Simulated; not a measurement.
# Ag6Sn2, a composed functional: a self-consistent calculation at fixed positions

Program: an electronic-structure code (development build), plane waves with its own PAW datasets. The cell is strained, with displaced atoms. It was generated, and needn't be a real material.

## Input

Lengths are in Å, energies in eV and positions fractional. Keys for the starting density, mixing and convergence are left out.

```yaml
crystal:
  lattice:
    - [5.993311, -0.005578, -0.111718]
    - [-0.004468, 4.864122, -0.068349]
    - [-0.097048, -0.074127, 5.186985]
  atoms:
    - { symbol: Ag, position: [0.992583, 0.257959, 0.674672] }
    - { symbol: Ag, position: [0.512705, 0.238931, 0.644201] }
    - { symbol: Ag, position: [0.502642, 0.730312, 0.331872] }
    - { symbol: Ag, position: [0.012567, 0.747927, 0.345046] }
    - { symbol: Ag, position: [0.249051, 0.720654, 0.820983] }
    - { symbol: Ag, position: [0.769779, 0.264387, 0.180739] }
    - { symbol: Sn, position: [0.248587, 0.262228, 0.177115] }
    - { symbol: Sn, position: [0.730481, 0.733535, 0.833112] }
kpoints:
  mp_grid: { grid: [2, 2, 2], shift: [0, 0, 0] }
magnetization:
  spin_polarized: false
scf:
  occupations: { method: fermi_dirac }
hamiltonian:
  pseudopotentials: { kind: paw }
  xc:
    exchange: pbe
    correlation: pbe
    exx: [{ coeff: 0.3, omega: 0.649 }, { coeff: 0.117 }]
basis:
  ecutwfc: 420
```

## Result

The hybrid ran on the mesh above. Its free energy and density were then corrected to a 3×4×4 mesh, by adding the change that a PBE run showed between the two meshes.

- Free energy: -57621.9506 eV per cell, -7202.7438 eV per atom (its zero depends on the PAW datasets)
- Valence electrons: 142
- k-points at the start of the run: 8
- Spin: not polarised

Electrons near each atom are the smooth valence density's integral over a sphere (radii in Å: Ag 1.40, Sn 1.40). The spheres may overlap, only waves up to 11 Å⁻¹ are summed, and the values aren't ionic charges.

| Atom | Electrons |
|---|---|
| Ag 1 | 18.11 |
| Ag 2 | 18.12 |
| Ag 3 | 18.13 |
| Ag 4 | 18.10 |
| Ag 5 | 18.09 |
| Ag 6 | 18.10 |
| Sn 7 | 12.23 |
| Sn 8 | 12.22 |

Long-wave Fourier components of the smooth valence density, as its integral over the cell times exp(-iG·r), in electrons:

| h k l | d, Å | Re | Im |
|---|---|---|---|
| 1 0 0 | 5.990 | 0.85 | 0.86 |
| 0 0 1 | 5.183 | -10.3 | -0.74 |
| 0 1 0 | 4.863 | -8.26 | -0.30 |
| 1 0 -1 | 3.994 | -5.40 | 0.31 |
| 1 0 1 | 3.849 | 8.58 | -0.65 |
| 1 -1 0 | 3.780 | -12.4 | 4.10 |
| 1 1 0 | 3.770 | 12.0 | -1.81 |
| 0 1 -1 | 3.598 | -7.67 | 0.42 |
| 0 1 1 | 3.497 | 4.14 | 1.29 |
| 1 1 -1 | 3.117 | 3.63 | -2.40 |
| 1 -1 -1 | 3.056 | 0.50 | 7.69 |
| 1 -1 1 | 3.052 | -3.63 | 1.33 |
| 2 0 0 | 2.995 | 9.28 | -2.39 |
| 1 1 1 | 2.985 | 0.10 | -5.11 |

This state isn't known to be the ground state.
